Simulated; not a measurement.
# Rb4Ag2S8Ta2, r2SCAN: a self-consistent calculation at fixed positions

Program: an electronic-structure code (development build), plane waves with its own PAW datasets. The cell is a slab in vacuum. It was generated, and needn't be a real material.

## Input

Lengths are in Å, energies in eV and positions fractional. Keys for the starting density, mixing and convergence are left out.

```yaml
crystal:
  lattice:
    - [13.216536, 0.0, 0.0]
    - [-0.006308, -5.801837, 0.0]
    - [0.0, 0.0, 15.521238]
  atoms:
    - { symbol: Rb, position: [0.279117, 0.099952, 0.263492] }
    - { symbol: Rb, position: [0.494806, 0.59441, 0.148384] }
    - { symbol: Rb, position: [0.987933, 0.381012, 0.143288] }
    - { symbol: Rb, position: [0.78448, 0.8419, 0.260129] }
    - { symbol: Ag, position: [0.772846, 0.096679, 0.015607] }
    - { symbol: Ag, position: [0.253645, 0.865915, 0.012699] }
    - { symbol: S, position: [0.381668, 0.604273, 0.350345] }
    - { symbol: S, position: [0.221935, 0.564077, 0.12098] }
    - { symbol: S, position: [0.402947, 0.135342, 0.041075] }
    - { symbol: S, position: [0.550406, 0.086158, 0.273505] }
    - { symbol: S, position: [0.89417, 0.818991, 0.047582] }
    - { symbol: S, position: [0.043373, 0.88224, 0.263152] }
    - { symbol: S, position: [0.875872, 0.333223, 0.357661] }
    - { symbol: S, position: [0.731765, 0.392139, 0.130249] }
    - { symbol: Ta, position: [0.7664, 0.608763, 0.019547] }
    - { symbol: Ta, position: [0.26668, 0.346537, 0.010497] }
kpoints:
  mp_grid: { grid: [2, 3, 1], shift: [0.0, 0.5, 0.0] }
magnetization:
  spin_polarized: false
scf:
  occupations: { method: fermi_dirac, width: 0.0328 }
  lower_state_search: "off"
hamiltonian:
  pseudopotentials: { kind: paw }
  xc: r2scan
basis:
  ecutwfc: 500
```

## Result

- Free energy: -55451.0125 eV per cell, -3465.6883 eV per atom (its zero depends on the PAW datasets)
- Energy extrapolated to zero smearing: -55450.9385 eV per cell
- Valence electrons: 148
- k-points at the start of the run: 4
- Spin: not polarised

Electrons near each atom are the smooth valence density's integral over a sphere (radii in Å: Rb 1.40, Ag 1.40, S 1.32, Ta 1.40). The spheres may overlap, only waves up to 11 Å⁻¹ are summed, and the values aren't ionic charges.

| Atom | Electrons |
|---|---|
| Rb 1 | 7.45 |
| Rb 2 | 7.46 |
| Rb 3 | 7.47 |
| Rb 4 | 7.46 |
| Ag 5 | 18.14 |
| Ag 6 | 18.07 |
| S 7 | 4.88 |
| S 8 | 5.46 |
| S 9 | 5.40 |
| S 10 | 4.91 |
| S 11 | 5.62 |
| S 12 | 4.94 |
| S 13 | 4.86 |
| S 14 | 5.48 |
| Ta 15 | 11.45 |
| Ta 16 | 11.25 |

Long-wave Fourier components of the smooth valence density, as the integral over the cell of the density times exp(-iG·r), in electrons:

| h k l | d, Å | Re | Im |
|---|---|---|---|
| 0 0 1 | 15.521 | 82.0 | -69.2 |
| 1 0 0 | 13.216 | 2.55 | 0.83 |
| 1 0 1 | 10.063 | 4.60 | -0.88 |
| 1 0 -1 | 10.063 | 0.77 | 0.36 |
| 0 0 2 | 7.761 | 33.8 | -26.8 |
| 1 0 2 | 6.692 | 4.44 | -2.84 |
| 1 0 -2 | 6.692 | -0.24 | 0.83 |
| 2 0 0 | 6.608 | -51.5 | 29.1 |
| 2 0 1 | 6.080 | -38.9 | 16.3 |
| 2 0 -1 | 6.080 | -60.1 | 8.33 |
| 0 1 0 | 5.802 | 8.28 | 1.03 |
| 0 1 1 | 5.435 | 6.87 | 1.37 |
| 0 1 -1 | 5.435 | 5.29 | 1.19 |
| 1 -1 0 | 5.315 | -3.77 | -1.25 |

This state isn't known to be the ground state.
